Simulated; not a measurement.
# F6PtMn, PBE with spin-orbit coupling: a self-consistent calculation at fixed positions

Program: an electronic-structure code (development build), plane waves with its own PAW datasets. The cell is strained, with displaced atoms. It was generated, and needn't be a real material.

## Input

Lengths are in Å, energies in eV and positions fractional. Keys for the starting density, mixing and convergence are left out.

```yaml
crystal:
  lattice:
    - [4.953822, 0.021374, -0.028046]
    - [-2.458401, 4.467332, -0.000814]
    - [-0.038476, -3.001308, 4.650506]
  atoms:
    - { symbol: F, position: [0.254747, 0.934646, 0.788352] }
    - { symbol: F, position: [0.898286, 0.13177, 0.75303] }
    - { symbol: F, position: [0.647577, 0.542567, 0.773657] }
    - { symbol: F, position: [0.770282, 0.122626, 0.244485] }
    - { symbol: F, position: [0.134709, 0.907734, 0.23631] }
    - { symbol: F, position: [0.364234, 0.48829, 0.258422] }
    - { symbol: Pt, position: [0.997164, 0.979429, 0.996696] }
    - { symbol: Mn, position: [0.497747, 0.009708, 0.512159], spin: 4.5, spin_axis: [-0.70504, 0.70258, 0.0964] }
kpoints:
  mp_grid: { grid: [4, 5, 4], shift: [0.0, 0.5, 0.0] }
magnetization:
  noncollinear: true
  spin_orbit: true
scf:
  occupations: { method: gaussian, width: 0.0121 }
hamiltonian:
  pseudopotentials: { kind: paw_fr }
  xc: pbe
basis:
  ecutwfc: 420
```

## Result

- Free energy: -21302.1208 eV per cell, -2662.7651 eV per atom (its zero depends on the PAW datasets)
- Energy extrapolated to zero smearing: -21302.1208 eV per cell
- Valence electrons: 75
- k-points at the start of the run: 80
- Spin: spinor wavefunctions
- Total spin moment of the cell: about (-4.9, 0.3, 0.9) μB

Electrons near each atom are the smooth valence density's integral over a sphere (radii in Å: F 0.96, Pt 1.40, Mn 1.40). The spheres may overlap, only waves up to 11 Å⁻¹ are summed, and the values aren't ionic charges. The spin moments are the program's own, under a smooth weight round each atom that overlaps its neighbours', so an atom can show some of a neighbour's spin and they needn't add up to the total.

| Atom | Electrons | Spin moment (x, y, z), μB |
|---|---|---|
| F 1 | 6.90 | -0.21, 0.01, 0.04 |
| F 2 | 6.74 | -0.21, 0.01, 0.04 |
| F 3 | 6.87 | -0.17, 0.01, 0.03 |
| F 4 | 6.78 | -0.16, 0.01, 0.03 |
| F 5 | 6.91 | -0.20, 0.01, 0.04 |
| F 6 | 6.73 | -0.18, 0.01, 0.04 |
| Pt 7 | 18.73 | -0.12, 0.02, 0.02 |
| Mn 8 | 14.31 | -4.11, 0.22, 0.78 |

Long-wave Fourier components of the smooth valence density, as its integral over the cell times exp(-iG·r), in electrons:

| h k l | d, Å | Re | Im |
|---|---|---|---|
| 0 0 1 | 4.640 | 4.64 | 0.97 |
| 0 1 -1 | 4.271 | 3.64 | 1.76 |
| 1 0 0 | 4.137 | 3.17 | -0.60 |
| 1 -1 0 | 4.133 | 5.70 | -2.30 |
| 0 1 0 | 3.755 | 30.8 | -0.90 |
| 1 0 -1 | 3.711 | 29.3 | 0.07 |
| 1 -1 1 | 3.659 | 29.3 | -2.11 |
| 0 1 -2 | 2.757 | 14.6 | 4.30 |
| 1 -1 -1 | 2.719 | 13.8 | -2.91 |
| 1 0 1 | 2.700 | 14.6 | -0.46 |
| 1 1 -1 | 2.566 | 3.87 | 2.56 |
| 1 -2 1 | 2.547 | 7.01 | -2.71 |
| 2 -1 0 | 2.477 | 4.07 | 0.29 |
| 1 0 -2 | 2.359 | -3.05 | 0.07 |

This state isn't known to be the ground state.
